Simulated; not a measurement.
# FSi2, r2SCAN: a self-consistent calculation at fixed positions

Program: an electronic-structure code (development build), plane waves with its own PAW datasets. The cell is a known structure type with other elements put in, then strained and with its atoms displaced. It was generated, and needn't be a real material.

## Input

Lengths are in Å, energies in eV and positions fractional. Keys for the starting density, mixing and convergence are left out.

```yaml
crystal:
  lattice:
    - [3.476547, -0.073001, 0.01219]
    - [-1.801494, 3.004224, -0.109147]
    - [0.012912, -0.126046, 3.677366]
  atoms:
    - { symbol: F, position: [0.002308, 0.956912, 0.026933] }
    - { symbol: Si, position: [0.332206, 0.648241, 0.537928] }
    - { symbol: Si, position: [0.658776, 0.281377, 0.498641] }
kpoints:
  mp_grid: { grid: [6, 6, 5], shift: [0.5, 0.0, 0.0] }
magnetization:
  spin_polarized: false
scf:
  occupations: { method: fermi_dirac }
  lower_state_search: "off"
hamiltonian:
  pseudopotentials: { kind: paw }
  xc: r2scan
basis:
  ecutwfc: 500
```

## Result

- Free energy: -2082.9436 eV per cell, -694.3145 eV per atom (its zero depends on the PAW datasets)
- Energy extrapolated to zero smearing: -2082.9268 eV per cell
- Valence electrons: 15
- k-points at the start of the run: 90
- Spin: not polarised

Electrons near each atom are the smooth valence density's integral over a sphere (radii in Å: F 0.96, Si 1.40). The spheres may overlap, only waves up to 11 Å⁻¹ are summed, and the values aren't ionic charges.

| Atom | Electrons |
|---|---|
| F 1 | 6.67 |
| Si 2 | 4.30 |
| Si 3 | 4.30 |

Long-wave Fourier components of the smooth valence density, as its integral over the cell times exp(-iG·r), in electrons:

| h k l | d, Å | Re | Im |
|---|---|---|---|
| 0 0 1 | 3.671 | 2.34 | -0.59 |
| 1 -1 0 | 3.053 | 4.00 | -1.30 |
| 0 1 0 | 2.961 | 4.43 | 1.27 |
| 1 0 0 | 2.943 | 4.39 | -0.11 |
| 1 -1 1 | 2.394 | 4.83 | -2.26 |
| 0 1 -1 | 2.386 | 4.72 | 2.17 |
| 1 0 -1 | 2.331 | 5.04 | 0.78 |
| 1 -1 -1 | 2.303 | 5.17 | -0.58 |
| 1 0 1 | 2.263 | 4.93 | -0.87 |
| 0 1 1 | 2.231 | 4.80 | 0.49 |
| 0 0 2 | 1.835 | 3.85 | -1.31 |
| 1 -2 0 | 1.748 | 2.36 | -1.56 |
| 2 -1 0 | 1.737 | 2.69 | -0.90 |
| 1 1 0 | 1.686 | 2.48 | 0.65 |

This state isn't known to be the ground state.
